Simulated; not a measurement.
# Cl2Co, B3LYP: a self-consistent calculation at fixed positions

Program: an electronic-structure code (development build), plane waves with its own PAW datasets. The cell is a known structure type with other elements put in, at an estimated volume. It was generated, and needn't be a real material.

## Input

Lengths are in Å, energies in eV and positions fractional. Keys for the starting density, mixing and convergence are left out.

```yaml
crystal:
  lattice:
    - [3.59949094, 0.0, 0.0]
    - [-1.79974497, 3.11725192, 0.0]
    - [0.0, 0.0, 5.85942881]
  atoms:
    - { symbol: Cl, position: [0.3333, 0.6667, 0.23] }
    - { symbol: Cl, position: [0.6667, 0.3333, 0.77] }
    - { symbol: Co, position: [0.0, 0.0, 0.0], spin: 3.0 }
kpoints:
  mp_grid: { grid: [6, 6, 3], shift: [0, 0, 0] }
magnetization:
  spin_polarized: true
scf:
  occupations: { method: fermi_dirac }
hamiltonian:
  pseudopotentials: { kind: paw }
  xc: b3lyp
basis:
  ecutwfc: 420
```

## Result

- Free energy: -7304.8935 eV per cell, -2434.9645 eV per atom (its zero depends on the PAW datasets)
- Energy extrapolated to zero smearing: -7304.8935 eV per cell
- Valence electrons: 31
- k-points at the start of the run: 34
- Spin: collinear
- Total spin moment of the cell: about 3.0 μB

Electrons near each atom are the smooth valence density's integral over a sphere (radii in Å: Cl 1.28, Co 1.39). The spheres may overlap, only waves up to 11 Å⁻¹ are summed, and the values aren't ionic charges. The spin moments are the program's own, from other spheres that don't overlap.

| Atom | Electrons | Spin moment, μB |
|---|---|---|
| Cl 1 | 6.28 | 0.12 |
| Cl 2 | 6.28 | 0.12 |
| Co 3 | 16.01 | 2.66 |

Long-wave Fourier components of the smooth valence density, as its integral over the cell times exp(-iG·r), in electrons:

| h k l | d, Å | Re | Im |
|---|---|---|---|
| 0 0 1 | 5.859 | 16.8 | 0.00 |
| 0 1 0 | 3.117 | 8.91 | 0.00 |
| 1 0 0 | 3.117 | 8.91 | 0.00 |
| 1 -1 0 | 3.117 | 8.90 | 0.00 |
| 0 0 2 | 2.930 | 5.81 | 0.00 |
| 0 1 1 | 2.752 | 16.8 | 0.00 |
| 0 1 -1 | 2.752 | 6.18 | 0.00 |
| 1 0 1 | 2.752 | 6.18 | 0.00 |
| 1 0 -1 | 2.752 | 16.8 | 0.00 |
| 1 -1 1 | 2.752 | 16.8 | 0.00 |
| 1 -1 -1 | 2.752 | 6.18 | 0.00 |
| 0 1 2 | 2.135 | 12.6 | 0.00 |
| 0 1 -2 | 2.135 | 11.0 | 0.00 |
| 1 0 2 | 2.135 | 11.0 | 0.00 |

This state isn't known to be the ground state.
